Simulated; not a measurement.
# DyOsP4, PBE: a self-consistent calculation at fixed positions

Program: an electronic-structure code (development build), plane waves with its own PAW datasets. The cell is a crystal's, with a point defect. It was generated, and needn't be a real material.

## Input

Lengths are in Å, energies in eV and positions fractional. Keys for the starting density, mixing and convergence are left out.

```yaml
crystal:
  lattice:
    - [5.261794, 0.002061, 0.038201]
    - [0.002385, 6.123538, 0.043335]
    - [0.021854, 0.021427, 3.00627]
  atoms:
    - { symbol: Dy, position: [0.971789, 0.006242, 0.030087] }
    - { symbol: Os, position: [0.494101, 0.494938, 0.484136] }
    - { symbol: P, position: [0.15876, 0.376436, 0.995207] }
    - { symbol: P, position: [0.84087, 0.620584, 0.974248] }
    - { symbol: P, position: [0.647147, 0.117041, 0.546639] }
    - { symbol: P, position: [0.34719, 0.877705, 0.497565] }
kpoints:
  mp_grid: { grid: [4, 3, 6], shift: [0.5, 0.0, 0.5] }
magnetization:
  spin_polarized: false
scf:
  occupations: { method: fermi_dirac }
  lower_state_search: "off"
hamiltonian:
  pseudopotentials: { kind: paw }
  xc: pbe
basis:
  ecutwfc: 420
```

## Result

- Free energy: -25008.4759 eV per cell, -4168.0793 eV per atom (its zero depends on the PAW datasets)
- Energy extrapolated to zero smearing: -25008.1610 eV per cell
- Valence electrons: 56
- k-points at the start of the run: 36
- Spin: not polarised

Electrons near each atom are the smooth valence density's integral over a sphere (radii in Å: Dy 1.40, Os 1.40, P 1.39). The spheres may overlap, only waves up to 11 Å⁻¹ are summed, and the values aren't ionic charges.

| Atom | Electrons |
|---|---|
| Dy 1 | 18.72 |
| Os 2 | 15.01 |
| P 3 | 4.88 |
| P 4 | 4.80 |
| P 5 | 5.09 |
| P 6 | 4.80 |

Long-wave Fourier components of the smooth valence density, as its integral over the cell times exp(-iG·r), in electrons:

| h k l | d, Å | Re | Im |
|---|---|---|---|
| 0 1 0 | 6.123 | 3.87 | -1.10 |
| 1 0 0 | 5.261 | 3.11 | 2.42 |
| 1 1 0 | 3.992 | 21.7 | 2.88 |
| 1 -1 0 | 3.989 | 21.7 | 3.33 |
| 0 2 0 | 3.062 | 22.4 | -0.47 |
| 0 0 1 | 3.006 | 3.47 | -2.45 |
| 0 1 1 | 2.713 | 15.7 | -1.59 |
| 0 1 -1 | 2.683 | 15.6 | 1.00 |
| 1 2 0 | 2.647 | 7.78 | 0.53 |
| 1 -2 0 | 2.645 | -1.00 | 3.20 |
| 2 0 0 | 2.631 | 16.6 | 4.54 |
| 1 0 1 | 2.626 | 21.5 | 0.92 |
| 1 0 -1 | 2.594 | 21.4 | 3.64 |
| 1 1 1 | 2.425 | 1.25 | -1.86 |

This state isn't known to be the ground state.
